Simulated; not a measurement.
# EuIrAl4Si2TbRhIn5, PBE: a self-consistent calculation at fixed positions

Program: an electronic-structure code (development build), plane waves with its own PAW datasets. The cell is a stack of two films. It was generated, and needn't be a real material.

## Input

Lengths are in Å, energies in eV and positions fractional. Keys for the starting density, mixing and convergence are left out.

```yaml
crystal:
  lattice:
    - [4.379013, 0.022815, -0.036709]
    - [0.040748, 8.003224, -0.039287]
    - [-0.076844, -0.046047, 9.204514]
  atoms:
    - { symbol: Eu, position: [0.085619, 0.657965, 0.341415] }
    - { symbol: Ir, position: [0.05871, 0.1554, 0.333176] }
    - { symbol: Al, position: [0.553203, 0.359322, 0.326311] }
    - { symbol: Al, position: [0.062023, 0.335677, 0.096713] }
    - { symbol: Al, position: [0.558411, 0.013782, 0.341087] }
    - { symbol: Al, position: [0.121509, 0.98272, 0.12284] }
    - { symbol: Si, position: [0.51514, 0.544897, 0.118393] }
    - { symbol: Si, position: [0.545792, 0.815645, 0.123165] }
    - { symbol: Tb, position: [0.447241, 0.858328, 0.833105] }
    - { symbol: Rh, position: [0.452319, 0.364648, 0.837478] }
    - { symbol: In, position: [0.913452, 0.880296, 0.585202] }
    - { symbol: In, position: [0.978743, 0.160765, 0.823248] }
    - { symbol: In, position: [0.465089, 0.179456, 0.61599] }
    - { symbol: In, position: [0.928259, 0.559595, 0.830793] }
    - { symbol: In, position: [0.417017, 0.553758, 0.564288] }
kpoints:
  mp_grid: { grid: [4, 3, 2], shift: [0.0, 0.0, 0.5] }
magnetization:
  spin_polarized: false
scf:
  occupations: { method: fermi_dirac }
  lower_state_search: "off"
hamiltonian:
  pseudopotentials: { kind: paw }
  xc: pbe
basis:
  ecutwfc: 420
```

## Result

- Free energy: -68449.6931 eV per cell, -4563.3129 eV per atom (its zero depends on the PAW datasets)
- Energy extrapolated to zero smearing: -68448.8214 eV per cell
- Valence electrons: 155
- k-points at the start of the run: 12
- Spin: not polarised

Electrons near each atom are the smooth valence density's integral over a sphere (radii in Å: Eu 1.40, Ir 1.40, Al 1.40, Si 1.40, Tb 1.40, Rh 1.40, In 1.40). The spheres may overlap, only waves up to 11 Å⁻¹ are summed, and the values aren't ionic charges.

| Atom | Electrons |
|---|---|
| Eu 1 | 14.90 |
| Ir 2 | 16.08 |
| Al 3 | 2.18 |
| Al 4 | 1.98 |
| Al 5 | 2.35 |
| Al 6 | 2.34 |
| Si 7 | 3.49 |
| Si 8 | 3.71 |
| Tb 9 | 16.93 |
| Rh 10 | 16.32 |
| In 11 | 11.53 |
| In 12 | 11.61 |
| In 13 | 11.60 |
| In 14 | 11.53 |
| In 15 | 11.60 |

Long-wave Fourier components of the smooth valence density, as its integral over the cell times exp(-iG·r), in electrons:

| h k l | d, Å | Re | Im |
|---|---|---|---|
| 0 0 1 | 9.203 | -12.2 | 30.1 |
| 0 1 0 | 8.003 | -1.12 | -2.72 |
| 0 1 -1 | 6.068 | -8.71 | -1.50 |
| 0 1 1 | 6.010 | 0.07 | -3.49 |
| 0 0 2 | 4.602 | -25.0 | 34.2 |
| 1 0 0 | 4.378 | 0.37 | -16.1 |
| 0 1 -2 | 4.006 | -7.02 | 13.8 |
| 0 2 0 | 4.001 | -7.43 | -11.8 |
| 1 0 -1 | 3.979 | -3.78 | 31.5 |
| 0 1 2 | 3.972 | 1.95 | 1.70 |
| 1 0 1 | 3.929 | -14.5 | -22.1 |
| 1 1 0 | 3.858 | 5.95 | 6.09 |
| 1 -1 0 | 3.825 | 10.7 | 1.93 |
| 0 2 -1 | 3.683 | 25.2 | 16.8 |

This state isn't known to be the ground state.
